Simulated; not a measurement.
# F4Cu4O4H4, PBE +U: a self-consistent calculation at fixed positions

Program: an electronic-structure code (development build), plane waves with its own PAW datasets. The cell is strained, with displaced atoms. It was generated, and needn't be a real material.

## Input

Lengths are in Å, energies in eV and positions fractional. Keys for the starting density, mixing and convergence are left out.

```yaml
crystal:
  lattice:
    - [5.221374, -0.055816, 0.167512]
    - [-0.067136, 6.291469, 0.015011]
    - [-1.797051, 0.031793, 4.475298]
  atoms:
    - { symbol: F, position: [0.37989, 0.384857, 0.738767] }
    - { symbol: F, position: [0.117384, 0.885442, 0.2564] }
    - { symbol: F, position: [0.635486, 0.623503, 0.248676] }
    - { symbol: F, position: [0.869855, 0.115805, 0.726256] }
    - { symbol: Cu, position: [0.24457, 0.115745, 0.993148] }
    - { symbol: Cu, position: [0.227581, 0.624921, 0.005051] }
    - { symbol: Cu, position: [0.73864, 0.874118, 0.003562] }
    - { symbol: Cu, position: [0.754388, 0.382736, 0.98389] }
    - { symbol: O, position: [0.163125, 0.364522, 0.170886] }
    - { symbol: O, position: [0.345069, 0.8685, 0.835771] }
    - { symbol: O, position: [0.841872, 0.634849, 0.831916] }
    - { symbol: O, position: [0.658558, 0.129505, 0.180837] }
    - { symbol: H, position: [0.197167, 0.36863, 0.376116] }
    - { symbol: H, position: [0.28976, 0.87973, 0.6227] }
    - { symbol: H, position: [0.784656, 0.625343, 0.617459] }
    - { symbol: H, position: [0.706361, 0.142105, 0.38023] }
kpoints:
  mp_grid: { grid: [4, 3, 4], shift: [0.0, 0.0, 0.5] }
magnetization:
  spin_polarized: false
scf:
  occupations: { method: cold, width: 0.0642 }
  lower_state_search: "off"
hamiltonian:
  pseudopotentials: { kind: paw }
  xc: pbe
  hubbard:
    projectors: all-electron-ortho-atomic
    sites: [{ species: Cu, l: d, u_eff: 5.07 }]
basis:
  ecutwfc: 420
```

## Result

- Free energy: -32057.8414 eV per cell, -2003.6151 eV per atom (its zero depends on the PAW datasets)
- Energy extrapolated to zero smearing: -32057.8403 eV per cell
- Valence electrons: 132
- k-points at the start of the run: 24
- Spin: not polarised

Electrons near each atom are the smooth valence density's integral over a sphere (radii in Å: F 0.96, Cu 1.40, O 0.95, H 0.66). The spheres may overlap, only waves up to 11 Å⁻¹ are summed, and the values aren't ionic charges.

| Atom | Electrons |
|---|---|
| F 1 | 6.70 |
| F 2 | 6.72 |
| F 3 | 6.71 |
| F 4 | 6.71 |
| Cu 5 | 19.16 |
| Cu 6 | 19.21 |
| Cu 7 | 19.26 |
| Cu 8 | 19.20 |
| O 9 | 5.89 |
| O 10 | 5.89 |
| O 11 | 5.90 |
| O 12 | 5.89 |
| H 13 | 1.12 |
| H 14 | 1.05 |
| H 15 | 1.04 |
| H 16 | 1.23 |

Eigenvalues of the Hubbard occupation matrices (for one spin):

- Cu 5 3d: 0.75 0.99 0.99 1.00 1.00
- Cu 6 3d: 0.76 0.99 0.99 1.00 1.00
- Cu 7 3d: 0.74 0.99 0.99 1.00 1.00
- Cu 8 3d: 0.74 0.99 0.99 1.00 1.00

Long-wave Fourier components of the smooth valence density, as its integral over the cell times exp(-iG·r), in electrons:

| h k l | d, Å | Re | Im |
|---|---|---|---|
| 0 1 0 | 6.290 | 0.50 | 1.56 |
| 1 0 0 | 4.907 | 2.21 | 0.94 |
| 0 0 1 | 4.531 | 72.7 | 1.08 |
| 1 0 -1 | 4.102 | 2.40 | 0.17 |
| 1 -1 0 | 3.903 | 3.22 | -1.61 |
| 1 1 0 | 3.836 | 2.03 | -0.76 |
| 0 1 1 | 3.687 | 3.55 | 1.52 |
| 0 1 -1 | 3.666 | -4.54 | 3.48 |
| 1 -1 -1 | 3.468 | -5.85 | -1.17 |
| 1 1 -1 | 3.405 | -7.34 | -3.24 |
| 0 2 0 | 3.145 | 3.25 | -0.06 |
| 1 0 1 | 2.874 | 0.64 | -1.00 |
| 1 -2 0 | 2.670 | 24.9 | 2.39 |
| 1 2 0 | 2.627 | -24.4 | -3.90 |

This state isn't known to be the ground state.
